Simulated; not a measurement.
# V3, a composed functional: a self-consistent calculation at fixed positions

Program: an electronic-structure code (development build), plane waves with its own PAW datasets. The cell is a crystal's, with a point defect. It was generated, and needn't be a real material.

## Input

Lengths are in Å, energies in eV and positions fractional. Keys for the starting density, mixing and convergence are left out.

```yaml
crystal:
  lattice:
    - [3.813321, 0.005047, -0.052719]
    - [0.005047, 3.9066, -0.025758]
    - [-0.052719, -0.025758, 3.921872]
  atoms:
    - { symbol: V, position: [0.948131, 0.505333, 0.54251] }
    - { symbol: V, position: [0.516982, 0.076546, 0.515229] }
    - { symbol: V, position: [0.52079, 0.575923, 0.985336] }
kpoints:
  mp_grid: { grid: [5, 5, 5], shift: [0.5, 0.0, 0.0] }
magnetization:
  spin_polarized: false
scf:
  occupations: { method: fermi_dirac }
  lower_state_search: "off"
hamiltonian:
  pseudopotentials: { kind: paw }
  xc:
    exchange: { pbe: { weight: 1.0, kappa: 1.058, mu: 0.2375 } }
    correlation: pbe
basis:
  ecutwfc: 420
```

## Result

- Free energy: -8757.5649 eV per cell, -2919.1883 eV per atom (its zero depends on the PAW datasets)
- Energy extrapolated to zero smearing: -8757.4740 eV per cell
- Valence electrons: 39
- k-points at the start of the run: 63
- Spin: not polarised

Electrons near each atom are the smooth valence density's integral over a sphere (radii in Å: V 1.40). The spheres may overlap, only waves up to 11 Å⁻¹ are summed, and the values aren't ionic charges.

| Atom | Electrons |
|---|---|
| V 1 | 12.20 |
| V 2 | 12.11 |
| V 3 | 12.07 |

Long-wave Fourier components of the smooth valence density, as its integral over the cell times exp(-iG·r), in electrons:

| h k l | d, Å | Re | Im |
|---|---|---|---|
| 0 0 1 | 3.921 | -9.44 | 4.52 |
| 0 1 0 | 3.906 | -9.80 | 0.21 |
| 1 0 0 | 3.812 | -9.99 | 5.54 |
| 0 1 -1 | 2.785 | -6.13 | 9.00 |
| 1 0 -1 | 2.771 | -6.15 | -2.73 |
| 0 1 1 | 2.749 | -6.17 | 4.78 |
| 1 1 0 | 2.732 | -7.33 | -2.40 |
| 1 -1 0 | 2.725 | -7.01 | -2.98 |
| 1 0 1 | 2.697 | -7.66 | -1.81 |
| 1 1 -1 | 2.272 | 16.2 | -3.81 |
| 1 -1 -1 | 2.249 | 17.3 | 8.34 |
| 1 -1 1 | 2.227 | 18.4 | 5.10 |
| 1 1 1 | 2.212 | 16.8 | -6.99 |
| 0 0 2 | 1.960 | 15.8 | -2.98 |

This state isn't known to be the ground state.
